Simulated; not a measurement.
# Pd2Bi4, a composed functional: a self-consistent calculation at fixed positions

Program: an electronic-structure code (development build), plane waves with its own PAW datasets. The cell is a known structure type with other elements put in, at an estimated volume. It was generated, and needn't be a real material.

## Input

Lengths are in Å, energies in eV and positions fractional. Keys for the starting density, mixing and convergence are left out.

```yaml
crystal:
  lattice:
    - [-3.460817, 3.460817, 2.963763]
    - [3.460817, -3.460817, 2.963763]
    - [3.460817, 3.460817, -2.963763]
  atoms:
    - { symbol: Pd, position: [0.25, 0.25, 0.0] }
    - { symbol: Pd, position: [0.75, 0.75, 0.0] }
    - { symbol: Bi, position: [0.6656, 0.1656, 0.8312] }
    - { symbol: Bi, position: [0.1656, 0.3344, 0.5] }
    - { symbol: Bi, position: [0.3344, 0.8344, 0.1688] }
    - { symbol: Bi, position: [0.8344, 0.6656, 0.5] }
kpoints:
  mp_grid: { grid: [2, 2, 2], shift: [0, 0, 0] }
magnetization:
  spin_polarized: false
scf:
  occupations: { method: cold, width: 0.2925 }
hamiltonian:
  pseudopotentials: { kind: paw }
  xc: { exchange: pbe, correlation: pbe, exx: { coeff: 0.397 } }
basis:
  ecutwfc: 420
```

## Result

The hybrid ran on the mesh above. Its free energy and density were then corrected to a 4×4×4 mesh, by adding the change that a PBE run showed between the two meshes.

- Free energy: -63544.1540 eV per cell, -10590.6923 eV per atom (its zero depends on the PAW datasets)
- Valence electrons: 96
- k-points at the start of the run: 4
- Spin: not polarised

Electrons near each atom are the smooth valence density's integral over a sphere (radii in Å: Pd 1.40, Bi 1.40). The spheres may overlap, only waves up to 11 Å⁻¹ are summed, and the values aren't ionic charges.

| Atom | Electrons |
|---|---|
| Pd 1 | 17.37 |
| Pd 2 | 17.37 |
| Bi 3 | 12.76 |
| Bi 4 | 12.76 |
| Bi 5 | 12.76 |
| Bi 6 | 12.76 |

Long-wave Fourier components of the smooth valence density, as its integral over the cell times exp(-iG·r), in electrons:

| h k l | d, Å | Re | Im |
|---|---|---|---|
| 0 0 1 | 4.894 | 18.8 | 0.00 |
| 1 -1 0 | 4.894 | 18.8 | 0.00 |
| 1 -1 1 | 3.461 | 8.33 | 0.00 |
| 1 -1 -1 | 3.461 | 8.33 | 0.00 |
| 1 1 -1 | 2.964 | 7.75 | 0.00 |
| 2 -1 -1 | 2.744 | -21.4 | 0.00 |
| 0 1 1 | 2.744 | 21.4 | 0.00 |
| 0 1 -2 | 2.744 | -21.4 | 0.00 |
| 1 0 1 | 2.744 | -21.4 | 0.00 |
| 1 0 -2 | 2.744 | 21.4 | 0.00 |
| 1 -2 0 | 2.744 | -21.4 | 0.00 |
| 1 -2 1 | 2.744 | 21.4 | 0.00 |
| 2 -1 0 | 2.744 | 21.4 | 0.00 |
| 0 2 -1 | 2.535 | -26.6 | 0.00 |

This state isn't known to be the ground state.
